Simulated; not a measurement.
# Ta6Ir6Ti2Rh6, PBE: a self-consistent calculation at fixed positions

Program: an electronic-structure code (development build), plane waves with its own PAW datasets. The cell is a stack of two films. It was generated, and needn't be a real material.

## Input

Lengths are in Å, energies in eV and positions fractional. Keys for the starting density, mixing and convergence are left out.

```yaml
crystal:
  lattice:
    - [4.322727, 0.03824, -0.031955]
    - [-0.029493, -3.416286, -0.035788]
    - [-0.159584, 0.231737, 21.554759]
  atoms:
    - { symbol: Ta, position: [0.540203, 0.765465, 0.55581] }
    - { symbol: Ta, position: [0.444771, 0.734343, 0.249224] }
    - { symbol: Ta, position: [0.797023, 0.727225, 0.35508] }
    - { symbol: Ta, position: [0.816362, 0.778806, 0.149786] }
    - { symbol: Ta, position: [0.1542, 0.769067, 0.046284] }
    - { symbol: Ta, position: [0.194011, 0.724893, 0.451466] }
    - { symbol: Ir, position: [0.297131, 0.193675, 0.349245] }
    - { symbol: Ir, position: [0.28644, 0.231252, 0.155868] }
    - { symbol: Ir, position: [0.66031, 0.206201, 0.049021] }
    - { symbol: Ir, position: [0.674349, 0.241183, 0.453217] }
    - { symbol: Ir, position: [0.041485, 0.22542, 0.552766] }
    - { symbol: Ir, position: [0.914177, 0.26344, 0.248166] }
    - { symbol: Ti, position: [0.890317, 0.843483, 0.659331] }
    - { symbol: Ti, position: [0.843596, 0.838192, 0.838152] }
    - { symbol: Rh, position: [0.857594, 0.338158, 0.754303] }
    - { symbol: Rh, position: [0.890595, 0.310224, 0.924362] }
    - { symbol: Rh, position: [0.359955, 0.338597, 0.657948] }
    - { symbol: Rh, position: [0.361964, 0.343851, 0.837962] }
    - { symbol: Rh, position: [0.364083, 0.845181, 0.744458] }
    - { symbol: Rh, position: [0.354616, 0.822905, 0.92983] }
kpoints:
  mp_grid: { grid: [4, 5, 1], shift: [0.0, 0.5, 0.0] }
magnetization:
  spin_polarized: false
scf:
  occupations: { method: fermi_dirac }
  lower_state_search: "off"
hamiltonian:
  pseudopotentials: { kind: paw }
  xc: pbe
basis:
  ecutwfc: 420
```

## Result

- Free energy: -174627.7880 eV per cell, -8731.3894 eV per atom (its zero depends on the PAW datasets)
- Energy extrapolated to zero smearing: -174627.4876 eV per cell
- Valence electrons: 306
- k-points at the start of the run: 11
- Spin: not polarised

Electrons near each atom are the smooth valence density's integral over a sphere (radii in Å: Ta 1.40, Ir 1.40, Ti 1.40, Rh 1.40). The spheres may overlap, only waves up to 11 Å⁻¹ are summed, and the values aren't ionic charges.

| Atom | Electrons |
|---|---|
| Ta 1 | 11.31 |
| Ta 2 | 11.48 |
| Ta 3 | 11.40 |
| Ta 4 | 11.50 |
| Ta 5 | 11.18 |
| Ta 6 | 11.41 |
| Ir 7 | 16.23 |
| Ir 8 | 16.29 |
| Ir 9 | 16.04 |
| Ir 10 | 16.27 |
| Ir 11 | 16.18 |
| Ir 12 | 16.30 |
| Ti 13 | 11.03 |
| Ti 14 | 11.25 |
| Rh 15 | 16.45 |
| Rh 16 | 16.28 |
| Rh 17 | 16.46 |
| Rh 18 | 16.42 |
| Rh 19 | 16.46 |
| Rh 20 | 16.27 |

Long-wave Fourier components of the smooth valence density, as its integral over the cell times exp(-iG·r), in electrons:

| h k l | d, Å | Re | Im |
|---|---|---|---|
| 0 0 1 | 21.549 | 1.10 | 11.8 |
| 0 0 2 | 10.775 | -13.9 | 7.25 |
| 0 0 3 | 7.183 | -9.37 | -2.20 |
| 0 0 4 | 5.387 | -1.15 | 6.53 |
| 1 0 0 | 4.322 | -2.01 | -7.88 |
| 0 0 5 | 4.310 | -8.91 | 3.54 |
| 1 0 -1 | 4.250 | -5.22 | 4.15 |
| 1 0 1 | 4.225 | 5.08 | -2.01 |
| 1 0 -2 | 4.032 | 2.66 | 8.42 |
| 1 0 2 | 3.990 | -1.32 | 2.63 |
| 1 0 -3 | 3.728 | -8.68 | -14.2 |
| 1 0 3 | 3.679 | 1.93 | 6.22 |
| 0 0 6 | 3.592 | -11.8 | -9.96 |
| 0 1 0 | 3.415 | 6.91 | -27.7 |

This state isn't known to be the ground state.
